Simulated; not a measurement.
# Fe3As3Hf3, a composed functional: a self-consistent calculation at fixed positions

Program: an electronic-structure code (development build), plane waves with its own PAW datasets. The cell is a known structure type with other elements put in, at an estimated volume. It was generated, and needn't be a real material.

## Input

Lengths are in Å, energies in eV and positions fractional. Keys for the starting density, mixing and convergence are left out.

```yaml
crystal:
  lattice:
    - [6.591859, 0.0, 0.0]
    - [-3.29593, 5.70872, 0.0]
    - [0.0, 0.0, 3.730089]
  atoms:
    - { symbol: Fe, position: [0.2557, 0.0, 0.0] }
    - { symbol: Fe, position: [0.7443, 0.7443, 0.0] }
    - { symbol: Fe, position: [0.0, 0.2557, 0.0] }
    - { symbol: As, position: [0.3333, 0.6667, 0.0] }
    - { symbol: As, position: [0.6667, 0.3333, 0.0] }
    - { symbol: As, position: [0.0, 0.0, 0.5] }
    - { symbol: Hf, position: [0.59, 0.0, 0.5] }
    - { symbol: Hf, position: [0.41, 0.41, 0.5] }
    - { symbol: Hf, position: [0.0, 0.59, 0.5] }
kpoints:
  mp_grid: { grid: [2, 2, 4], shift: [0, 0, 0] }
magnetization:
  spin_polarized: false
scf:
  occupations: { method: gaussian, width: 0.1507 }
hamiltonian:
  pseudopotentials: { kind: paw }
  xc:
    exchange: pbe
    correlation: pbe
    exx: { coeff: 0.42, omega: 0.29 }
basis:
  ecutwfc: 420
```

## Result

The hybrid ran on the mesh above. Its free energy and density were then corrected to a 3×3×5 mesh, by adding the change that a PBE run showed between the two meshes.

- Free energy: -75174.8576 eV per cell, -8352.7620 eV per atom (its zero depends on the PAW datasets)
- Valence electrons: 171
- k-points at the start of the run: 9
- Spin: not polarised

Electrons near each atom are the smooth valence density's integral over a sphere (radii in Å: Fe 1.40, As 1.40, Hf 1.40). The spheres may overlap, only waves up to 11 Å⁻¹ are summed, and the values aren't ionic charges.

| Atom | Electrons |
|---|---|
| Fe 1 | 15.94 |
| Fe 2 | 15.94 |
| Fe 3 | 15.94 |
| As 4 | 14.64 |
| As 5 | 14.64 |
| As 6 | 14.49 |
| Hf 7 | 23.95 |
| Hf 8 | 23.95 |
| Hf 9 | 23.95 |

Long-wave Fourier components of the smooth valence density, as its integral over the cell times exp(-iG·r), in electrons:

| h k l | d, Å | Re | Im |
|---|---|---|---|
| 0 1 0 | 5.709 | -2.21 | 0.00 |
| 1 0 0 | 5.709 | -2.21 | 0.00 |
| 1 -1 0 | 5.709 | -2.22 | 0.00 |
| 0 0 1 | 3.730 | -9.10 | 0.00 |
| 1 1 0 | 3.296 | -4.30 | 11.1 |
| 2 -1 0 | 3.296 | -4.30 | -11.1 |
| 1 -2 0 | 3.296 | -4.30 | 11.1 |
| 0 1 1 | 3.123 | 2.53 | 0.00 |
| 0 1 -1 | 3.123 | 2.53 | 0.00 |
| 1 0 1 | 3.123 | 2.53 | 0.00 |
| 1 0 -1 | 3.123 | 2.53 | 0.00 |
| 1 -1 1 | 3.123 | 2.52 | 0.00 |
| 1 -1 -1 | 3.123 | 2.52 | 0.00 |
| 0 2 0 | 2.854 | 19.7 | 0.00 |

This state isn't known to be the ground state.
